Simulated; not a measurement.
# Si2Co4Mn2, r2SCAN: a self-consistent calculation at fixed positions

Program: an electronic-structure code (development build), plane waves with its own PAW datasets. The cell is strained, with displaced atoms. It was generated, and needn't be a real material.

## Input

Lengths are in Å, energies in eV and positions fractional. Keys for the starting density, mixing and convergence are left out.

```yaml
crystal:
  lattice:
    - [-2.758035, 5.567762, 2.948023]
    - [2.773975, 0.027521, 2.90892]
    - [2.771051, 2.775166, 0.030445]
  atoms:
    - { symbol: Si, position: [0.272377, 0.760239, 0.428497] }
    - { symbol: Si, position: [0.750761, 0.260916, 0.482844] }
    - { symbol: Co, position: [0.11389, 0.375763, 0.271423] }
    - { symbol: Co, position: [0.633827, 0.89459, 0.206076] }
    - { symbol: Co, position: [0.352752, 0.127587, 0.784557] }
    - { symbol: Co, position: [0.892197, 0.649221, 0.741556] }
    - { symbol: Mn, position: [0.027884, 0.058342, 0.943606] }
    - { symbol: Mn, position: [0.475049, 0.487261, 0.993788] }
kpoints:
  mp_grid: { grid: [3, 5, 6], shift: [0.0, 0.0, 0.5] }
magnetization:
  spin_polarized: false
scf:
  occupations: { method: methfessel_paxton, width: 0.0102 }
  lower_state_search: "off"
hamiltonian:
  pseudopotentials: { kind: paw }
  xc: r2scan
basis:
  ecutwfc: 500
```

## Result

- Free energy: -29609.7720 eV per cell, -3701.2215 eV per atom (its zero depends on the PAW datasets)
- Energy extrapolated to zero smearing: -29609.7720 eV per cell
- Valence electrons: 106
- k-points at the start of the run: 45
- Spin: not polarised

Electrons near each atom are the smooth valence density's integral over a sphere (radii in Å: Si 1.40, Co 1.39, Mn 1.40). The spheres may overlap, only waves up to 11 Å⁻¹ are summed, and the values aren't ionic charges.

| Atom | Electrons |
|---|---|
| Si 1 | 4.11 |
| Si 2 | 3.71 |
| Co 3 | 17.37 |
| Co 4 | 17.09 |
| Co 5 | 17.58 |
| Co 6 | 17.06 |
| Mn 7 | 15.26 |
| Mn 8 | 14.95 |

Long-wave Fourier components of the smooth valence density, as the integral over the cell of the density times exp(-iG·r), in electrons:

| h k l | d, Å | Re | Im |
|---|---|---|---|
| 1 0 0 | 6.521 | 3.74 | -5.82 |
| 0 1 0 | 3.457 | 1.73 | -4.96 |
| 0 1 1 | 3.363 | 4.38 | -0.05 |
| 1 0 1 | 3.342 | -3.41 | 2.03 |
| 1 1 1 | 3.273 | 14.3 | 0.80 |
| 2 0 0 | 3.260 | 17.6 | -0.58 |
| 1 -1 0 | 3.231 | 19.7 | 3.06 |
| 0 0 1 | 3.227 | 22.6 | 3.75 |
| 1 1 0 | 2.903 | -28.4 | -0.11 |
| 2 0 1 | 2.772 | -27.3 | 2.90 |
| 1 -1 -1 | 2.768 | -26.0 | -6.12 |
| 2 1 1 | 2.623 | -2.85 | -10.3 |
| 1 0 -1 | 2.586 | -8.82 | -6.00 |
| 2 -1 0 | 2.541 | -3.32 | -4.30 |

This state isn't known to be the ground state. Spin polarisation was switched off, and a magnetic state may lie much lower.
